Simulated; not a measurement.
# Au2Se8Cr2, a composed functional +U: a self-consistent calculation at fixed positions

Program: an electronic-structure code (development build), plane waves with its own PAW datasets. The cell is a known structure type with other elements put in, at an estimated volume. It was generated, and needn't be a real material.

## Input

Lengths are in Å, energies in eV and positions fractional. Keys for the starting density, mixing and convergence are left out.

```yaml
crystal:
  lattice:
    - [4.30502806, 0.0, 0.0]
    - [0.0, 7.4246287, 0.0]
    - [-0.46902671, 0.0, 8.06104103]
  atoms:
    - { symbol: Au, position: [0.5, 0.0, 0.0] }
    - { symbol: Au, position: [0.5, 0.5, 0.0] }
    - { symbol: Se, position: [0.0742, 0.25, 0.6384] }
    - { symbol: Se, position: [0.9258, 0.75, 0.3616] }
    - { symbol: Se, position: [0.4162, 0.0013, 0.6951] }
    - { symbol: Se, position: [0.5838, 0.5013, 0.3049] }
    - { symbol: Se, position: [0.5838, 0.9987, 0.3049] }
    - { symbol: Se, position: [0.4162, 0.4987, 0.6951] }
    - { symbol: Cr, position: [0.9752, 0.25, 0.3423], spin: 3.0 }
    - { symbol: Cr, position: [0.0248, 0.75, 0.6577], spin: -3.0 }
    - { symbol: Se, position: [0.1445, 0.25, 0.0623] }
    - { symbol: Se, position: [0.8555, 0.75, 0.9377] }
kpoints:
  mp_grid: { grid: [4, 3, 3], shift: [0.0, 0.0, 0.0] }
magnetization:
  spin_polarized: true
scf:
  occupations: { method: fermi_dirac }
  lower_state_search: "off"
hamiltonian:
  pseudopotentials: { kind: paw }
  xc:
    exchange: { pbe: { weight: 1.0, kappa: 0.563, mu: 0.1928 } }
    correlation: { pbe: 1.0 }
  hubbard:
    projectors: all-electron-ortho-atomic
    sites: [{ species: Cr, l: d, u_eff: 3.01 }]
basis:
  ecutwfc: 420
```

## Result

- Free energy: -76535.9815 eV per cell, -6377.9985 eV per atom (its zero depends on the PAW datasets)
- Energy extrapolated to zero smearing: -76535.9474 eV per cell
- Valence electrons: 194
- k-points at the start of the run: 14
- Spin: collinear
- Total spin moment of the cell: about 0.0 μB

Electrons near each atom are the smooth valence density's integral over a sphere (radii in Å: Au 1.40, Se 1.40, Cr 1.40). The spheres may overlap, only waves up to 11 Å⁻¹ are summed, and the values aren't ionic charges. The spin moments are the program's own, from other spheres that don't overlap.

| Atom | Electrons | Spin moment, μB |
|---|---|---|
| Au 1 | 18.02 | 0.00 |
| Au 2 | 18.02 | 0.00 |
| Se 3 | 15.08 | -0.10 |
| Se 4 | 15.08 | 0.10 |
| Se 5 | 15.09 | 0.06 |
| Se 6 | 15.09 | -0.06 |
| Se 7 | 15.09 | -0.06 |
| Se 8 | 15.09 | 0.06 |
| Cr 9 | 13.31 | 3.53 |
| Cr 10 | 13.31 | -3.53 |
| Se 11 | 15.15 | -0.08 |
| Se 12 | 15.15 | 0.08 |

Long-wave Fourier components of the smooth valence density, as its integral over the cell times exp(-iG·r), in electrons:

| h k l | d, Å | Re | Im |
|---|---|---|---|
| 0 0 1 | 8.061 | 9.07 | 0.00 |
| 0 1 1 | 5.461 | -9.23 | 0.00 |
| 0 1 -1 | 5.461 | 9.23 | 0.00 |
| 1 0 0 | 4.298 | -12.9 | 0.00 |
| 0 0 2 | 4.030 | -5.44 | 0.00 |
| 1 0 -1 | 3.887 | -52.5 | 0.00 |
| 1 1 0 | 3.720 | -26.9 | 0.00 |
| 1 -1 0 | 3.720 | 26.9 | 0.00 |
| 0 2 0 | 3.712 | 5.95 | 0.00 |
| 1 0 1 | 3.704 | 2.22 | 0.00 |
| 0 1 2 | 3.542 | -21.4 | 0.00 |
| 0 1 -2 | 3.542 | 21.4 | 0.00 |
| 1 1 -1 | 3.444 | -5.30 | 0.00 |
| 1 -1 -1 | 3.444 | 5.30 | 0.00 |

This state isn't known to be the ground state.
